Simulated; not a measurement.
# Al4I2La4, a composed functional: a self-consistent calculation at fixed positions

Program: an electronic-structure code (development build), plane waves with its own PAW datasets. The cell is strained, with displaced atoms. It was generated, and needn't be a real material.

## Input

Lengths are in Å, energies in eV and positions fractional. Keys for the starting density, mixing and convergence are left out.

```yaml
crystal:
  lattice:
    - [4.331925, -0.063154, -0.052712]
    - [-2.220655, 3.905963, -0.038494]
    - [-0.212268, -0.301546, 17.865628]
  atoms:
    - { symbol: Al, position: [0.665072, 0.36097, 0.007671] }
    - { symbol: Al, position: [0.321857, 0.660413, 0.512416] }
    - { symbol: Al, position: [0.641468, 0.305858, 0.505107] }
    - { symbol: Al, position: [0.351661, 0.684834, 0.995424] }
    - { symbol: I, position: [0.333111, 0.662079, 0.247764] }
    - { symbol: I, position: [0.660299, 0.340677, 0.759705] }
    - { symbol: La, position: [0.015206, 0.99512, 0.113714] }
    - { symbol: La, position: [0.017672, 0.98957, 0.619973] }
    - { symbol: La, position: [0.955707, 0.917513, 0.384479] }
    - { symbol: La, position: [0.015248, 0.024127, 0.875496] }
kpoints:
  mp_grid: { grid: [3, 3, 1], shift: [0, 0, 0] }
magnetization:
  spin_polarized: false
scf:
  occupations: { method: fermi_dirac }
hamiltonian:
  pseudopotentials: { kind: paw }
  xc: { exchange: pbe, correlation: pbe, exx: { coeff: 0.092 } }
basis:
  ecutwfc: 420
```

## Result

The hybrid ran on the mesh above. Its free energy and density were then corrected to a 5×5×1 mesh, by adding the change that a PBE run showed between the two meshes.

- Free energy: -42192.5634 eV per cell, -4219.2563 eV per atom (its zero depends on the PAW datasets)
- Valence electrons: 90
- k-points at the start of the run: 5
- Spin: not polarised

Electrons near each atom are the smooth valence density's integral over a sphere (radii in Å: Al 1.40, I 1.40, La 1.40). The spheres may overlap, only waves up to 11 Å⁻¹ are summed, and the values aren't ionic charges.

| Atom | Electrons |
|---|---|
| Al 1 | 2.24 |
| Al 2 | 2.24 |
| Al 3 | 2.23 |
| Al 4 | 2.22 |
| I 5 | 15.13 |
| I 6 | 15.15 |
| La 7 | 8.19 |
| La 8 | 8.19 |
| La 9 | 8.15 |
| La 10 | 8.17 |

Long-wave Fourier components of the smooth valence density, as the integral over the cell of the density times exp(-iG·r), in electrons:

| h k l | d, Å | Re | Im |
|---|---|---|---|
| 0 0 1 | 17.854 | 1.13 | 0.98 |
| 0 0 2 | 8.927 | -18.0 | 0.86 |
| 0 0 3 | 5.951 | -3.56 | -0.63 |
| 0 0 4 | 4.463 | 5.62 | -4.31 |
| 0 1 0 | 3.872 | 6.65 | 2.71 |
| 1 -1 0 | 3.827 | 9.01 | -3.13 |
| 0 1 -1 | 3.811 | -22.7 | -3.63 |
| 0 1 1 | 3.757 | 22.1 | -2.32 |
| 1 -1 -1 | 3.746 | -20.3 | -0.27 |
| 1 -1 1 | 3.738 | 20.1 | 1.87 |
| 1 0 0 | 3.733 | 6.70 | -0.49 |
| 1 0 -1 | 3.682 | 18.2 | -0.83 |
| 1 0 1 | 3.626 | -18.8 | -0.71 |
| 0 1 -2 | 3.597 | 12.0 | 1.36 |

This state isn't known to be the ground state.
